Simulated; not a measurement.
# Cu2Ce2Sn2, PBE: a self-consistent calculation at fixed positions

Program: an electronic-structure code (development build), plane waves with its own PAW datasets. The cell is strained, with displaced atoms. It was generated, and needn't be a real material.

## Input

Lengths are in Å, energies in eV and positions fractional. Keys for the starting density, mixing and convergence are left out.

```yaml
crystal:
  lattice:
    - [2.361711, 4.075371, -0.019586]
    - [-2.260094, 4.016703, 0.017118]
    - [-0.062988, -0.002446, 7.966586]
  atoms:
    - { symbol: Cu, position: [0.360607, 0.31413, 0.254615] }
    - { symbol: Cu, position: [0.610715, 0.70452, 0.756224] }
    - { symbol: Ce, position: [0.0113, 0.022341, 0.99468] }
    - { symbol: Ce, position: [0.978483, 0.026898, 0.486946] }
    - { symbol: Sn, position: [0.344613, 0.322895, 0.722459] }
    - { symbol: Sn, position: [0.639536, 0.64974, 0.249549] }
kpoints:
  mp_grid: { grid: [5, 5, 3], shift: [0.5, 0.5, 0.5] }
magnetization:
  spin_polarized: false
scf:
  occupations: { method: fermi_dirac }
  lower_state_search: "off"
hamiltonian:
  pseudopotentials: { kind: paw }
  xc: pbe
basis:
  ecutwfc: 420
```

## Result

- Free energy: -38452.3484 eV per cell, -6408.7247 eV per atom (its zero depends on the PAW datasets)
- Energy extrapolated to zero smearing: -38452.0655 eV per cell
- Valence electrons: 90
- k-points at the start of the run: 38
- Spin: not polarised

Electrons near each atom are the smooth valence density's integral over a sphere (radii in Å: Cu 1.40, Ce 1.40, Sn 1.40). The spheres may overlap, only waves up to 11 Å⁻¹ are summed, and the values aren't ionic charges.

| Atom | Electrons |
|---|---|
| Cu 1 | 18.46 |
| Cu 2 | 18.45 |
| Ce 3 | 9.24 |
| Ce 4 | 9.28 |
| Sn 5 | 12.42 |
| Sn 6 | 12.44 |

Long-wave Fourier components of the smooth valence density, as its integral over the cell times exp(-iG·r), in electrons:

| h k l | d, Å | Re | Im |
|---|---|---|---|
| 0 0 1 | 7.966 | -1.97 | -0.69 |
| 1 0 0 | 4.056 | -21.7 | -2.24 |
| 1 1 0 | 4.045 | -8.01 | -3.17 |
| 0 0 2 | 3.983 | -38.5 | 0.29 |
| 0 1 0 | 3.969 | -8.16 | -2.33 |
| 1 0 -1 | 3.635 | 7.74 | 2.35 |
| 1 1 -1 | 3.607 | -10.4 | -1.76 |
| 1 1 1 | 3.606 | 11.7 | -5.19 |
| 1 0 1 | 3.594 | -6.27 | -0.55 |
| 0 1 1 | 3.572 | -12.8 | 5.56 |
| 0 1 -1 | 3.534 | 14.3 | -0.23 |
| 1 0 -2 | 2.862 | 39.6 | 1.07 |
| 1 1 -2 | 2.838 | 23.0 | -0.87 |
| 1 1 2 | 2.838 | 28.2 | 2.00 |

This state isn't known to be the ground state.
